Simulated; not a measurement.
# YbS, r2SCAN +U: a self-consistent calculation at fixed positions

Program: an electronic-structure code (development build), plane waves with its own PAW datasets. The cell is a known structure type with other elements put in, then strained and with its atoms displaced. It was generated, and needn't be a real material.

## Input

Lengths are in Å, energies in eV and positions fractional. Keys for the starting density, mixing and convergence are left out.

```yaml
crystal:
  lattice:
    - [5.0e-06, 2.756238, 2.75805]
    - [2.760287, -0.001635, 2.759689]
    - [2.759612, 2.757201, -0.000959]
  atoms:
    - { symbol: Yb, position: [0.000766, 0.019148, 0.95942] }
    - { symbol: S, position: [0.53104, 0.46141, 0.533653] }
kpoints:
  mp_grid: { grid: [6, 6, 6], shift: [0.0, 0.0, 0.0] }
magnetization:
  spin_polarized: true
scf:
  occupations: { method: fermi_dirac, width: 0.0155 }
hamiltonian:
  pseudopotentials: { kind: paw }
  xc: r2scan
  hubbard:
    projectors: all-electron-ortho-atomic
    sites: [{ species: Yb, l: f, u_eff: 2.59 }]
basis:
  ecutwfc: 500
```

## Result

- Free energy: -14716.0529 eV per cell, -7358.0265 eV per atom (its zero depends on the PAW datasets)
- Energy extrapolated to zero smearing: -14716.0528 eV per cell
- Valence electrons: 30
- k-points at the start of the run: 112
- Spin: collinear, with every site's spin moment under 0.01 μB

Electrons near each atom are the smooth valence density's integral over a sphere (radii in Å: Yb 1.40, S 1.32). The spheres may overlap, only waves up to 11 Å⁻¹ are summed, and the values aren't ionic charges.

| Atom | Electrons |
|---|---|
| Yb 1 | 22.24 |
| S 2 | 5.57 |

Eigenvalues of the Hubbard occupation matrices (spin up; spin down):

- Yb 1 4f: 0.98 0.99 0.99 0.99 0.99 0.99 0.99; 0.98 0.99 0.99 0.99 0.99 0.99 0.99

Long-wave Fourier components of the smooth valence density, as its integral over the cell times exp(-iG·r), in electrons:

| h k l | d, Å | Re | Im |
|---|---|---|---|
| 0 1 0 | 3.187 | 14.1 | -2.79 |
| 0 0 1 | 3.186 | 13.7 | 4.97 |
| 1 1 1 | 3.185 | 14.0 | 2.72 |
| 1 0 0 | 3.185 | 14.2 | 0.51 |
| 0 1 1 | 2.760 | 17.9 | 2.18 |
| 1 1 0 | 2.759 | 17.9 | -1.85 |
| 1 0 1 | 2.757 | 17.3 | 2.94 |
| 1 2 1 | 1.952 | 12.4 | 0.17 |
| 0 1 -1 | 1.951 | 11.5 | -3.96 |
| 1 0 -1 | 1.951 | 12.0 | -2.98 |
| 1 -1 0 | 1.951 | 12.2 | 1.04 |
| 1 1 2 | 1.950 | 11.4 | 4.11 |
| 2 1 1 | 1.950 | 12.2 | 1.20 |
| 0 2 1 | 1.665 | 9.38 | 0.08 |

This state isn't known to be the ground state.
